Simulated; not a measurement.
# Co5Tb, PBE: a self-consistent calculation at fixed positions

Program: an electronic-structure code (development build), plane waves with its own PAW datasets. The cell is disordered. It was generated, and needn't be a real material.

## Input

Lengths are in Å, energies in eV and positions fractional. Keys for the starting density, mixing and convergence are left out.

```yaml
crystal:
  lattice:
    - [5.336548, 0.028763, 0.168784]
    - [-1.027514, 4.186689, -0.161037]
    - [-0.13309, -0.347207, 4.167147]
  atoms:
    - { symbol: Co, position: [0.565845, 0.278214, 0.853004] }
    - { symbol: Co, position: [0.182505, 0.708156, 0.251442] }
    - { symbol: Co, position: [0.932096, 0.688624, 0.78268] }
    - { symbol: Co, position: [0.362001, 0.279597, 0.353715] }
    - { symbol: Co, position: [0.123192, 0.260277, 0.850271] }
    - { symbol: Tb, position: [0.794014, 0.031737, 0.323614] }
kpoints:
  mp_grid: { grid: [4, 4, 4], shift: [0.5, 0.5, 0.5] }
magnetization:
  spin_polarized: false
scf:
  occupations: { method: fermi_dirac }
  lower_state_search: "off"
hamiltonian:
  pseudopotentials: { kind: paw }
  xc: pbe
basis:
  ecutwfc: 420
```

## Result

- Free energy: -35566.1807 eV per cell, -5927.6968 eV per atom (its zero depends on the PAW datasets)
- Energy extrapolated to zero smearing: -35565.6101 eV per cell
- Valence electrons: 104
- k-points at the start of the run: 32
- Spin: not polarised

Electrons near each atom are the smooth valence density's integral over a sphere (radii in Å: Co 1.39, Tb 1.40). The spheres may overlap, only waves up to 11 Å⁻¹ are summed, and the values aren't ionic charges.

| Atom | Electrons |
|---|---|
| Co 1 | 16.67 |
| Co 2 | 16.63 |
| Co 3 | 16.74 |
| Co 4 | 16.82 |
| Co 5 | 16.85 |
| Tb 6 | 17.08 |

Long-wave Fourier components of the smooth valence density, as its integral over the cell times exp(-iG·r), in electrons:

| h k l | d, Å | Re | Im |
|---|---|---|---|
| 1 0 0 | 5.189 | 11.5 | -8.62 |
| 0 1 0 | 4.167 | -1.25 | -18.3 |
| 0 0 1 | 4.157 | 4.87 | -1.38 |
| 1 -1 0 | 3.703 | 5.72 | -12.4 |
| 1 0 -1 | 3.288 | 15.7 | -8.22 |
| 1 0 1 | 3.202 | -7.02 | 7.66 |
| 0 1 -1 | 3.126 | -15.6 | 8.39 |
| 1 1 0 | 2.930 | -4.28 | 38.2 |
| 1 -1 1 | 2.884 | 13.5 | 2.01 |
| 0 1 1 | 2.789 | 2.40 | -15.4 |
| 1 -1 -1 | 2.660 | -19.6 | -12.3 |
| 2 0 0 | 2.595 | -2.49 | -3.22 |
| 1 1 -1 | 2.510 | -13.8 | 10.4 |
| 2 -1 0 | 2.480 | -2.88 | 8.81 |

This state isn't known to be the ground state.
